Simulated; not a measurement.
# Si4Hf5Se3, LDA: a self-consistent calculation at fixed positions

Program: an electronic-structure code (development build), plane waves with its own PAW datasets. The system is an isolated atom, molecule or cluster in a periodic box.

## Input

Lengths are in Å, energies in eV and positions fractional. Keys for the starting density, mixing and convergence are left out.

```yaml
crystal:
  lattice:
    - [10.895404, 0.0, 0.0]
    - [0.0, 12.20182, 0.0]
    - [0.0, 0.0, 13.607255]
  atoms:
    - { symbol: Si, position: [0.492082665, 0.467659311, 0.431596533] }
    - { symbol: Hf, position: [0.462661117, 0.563142515, 0.257605589] }
    - { symbol: Se, position: [0.359063982, 0.712722768, 0.362397569] }
    - { symbol: Se, position: [0.664525649, 0.668500673, 0.315189918] }
    - { symbol: Hf, position: [0.542540658, 0.669221239, 0.479989527] }
    - { symbol: Si, position: [0.370343391, 0.543326233, 0.566520504] }
    - { symbol: Si, position: [0.678276744, 0.495262024, 0.522430845] }
    - { symbol: Hf, position: [0.625380218, 0.287277232, 0.469652228] }
    - { symbol: Se, position: [0.500391249, 0.294141167, 0.635232658] }
    - { symbol: Hf, position: [0.321723256, 0.336639346, 0.512121621] }
    - { symbol: Hf, position: [0.393365905, 0.443979748, 0.742394411] }
    - { symbol: Si, position: [0.604285765, 0.386166567, 0.292642016] }
kpoints:
  mp_grid: { grid: [1, 1, 1], shift: [0.0, 0.0, 0.0] }
magnetization:
  spin_polarized: false
scf:
  occupations: { method: fermi_dirac, width: 0.0389 }
  lower_state_search: "off"
hamiltonian:
  pseudopotentials: { kind: paw }
  xc: lda
basis:
  ecutwfc: 420
```

## Result

- Free energy: -95954.1185 eV per cell, -7996.1765 eV per atom (its zero depends on the PAW datasets)
- Energy extrapolated to zero smearing: -95954.0627 eV per cell
- Valence electrons: 194
- k-points at the start of the run: 1
- Spin: not polarised

Electrons near each atom are the smooth valence density's integral over a sphere (radii in Å: Si 1.40, Hf 1.40, Se 1.40). The spheres may overlap, only waves up to 11 Å⁻¹ are summed, and the values aren't ionic charges.

| Atom | Electrons |
|---|---|
| Si 1 | 3.78 |
| Hf 2 | 23.96 |
| Se 3 | 15.05 |
| Se 4 | 14.99 |
| Hf 5 | 24.07 |
| Si 6 | 3.29 |
| Si 7 | 3.14 |
| Hf 8 | 23.96 |
| Se 9 | 15.14 |
| Hf 10 | 23.91 |
| Hf 11 | 23.78 |
| Si 12 | 3.11 |

Long-wave Fourier components of the smooth valence density, as its integral over the cell times exp(-iG·r), in electrons:

| h k l | d, Å | Re | Im |
|---|---|---|---|
| 0 0 1 | 13.607 | -116 | -23.9 |
| 0 1 0 | 12.202 | -107 | -11.4 |
| 1 0 0 | 10.895 | -140 | -15.3 |
| 0 1 1 | 9.084 | 101 | 27.7 |
| 0 1 -1 | 9.084 | 1.72 | 8.39 |
| 1 0 1 | 8.505 | 101 | 17.1 |
| 1 0 -1 | 8.505 | 59.0 | -15.1 |
| 1 1 0 | 8.127 | 71.3 | 20.8 |
| 1 -1 0 | 8.127 | 87.8 | 14.1 |
| 1 1 1 | 6.977 | -84.1 | -29.6 |
| 1 1 -1 | 6.977 | 22.4 | 10.1 |
| 1 -1 1 | 6.977 | -17.8 | 3.68 |
| 1 -1 -1 | 6.977 | -58.8 | 2.52 |
| 0 0 2 | 6.804 | 10.9 | 22.7 |

This state isn't known to be the ground state.
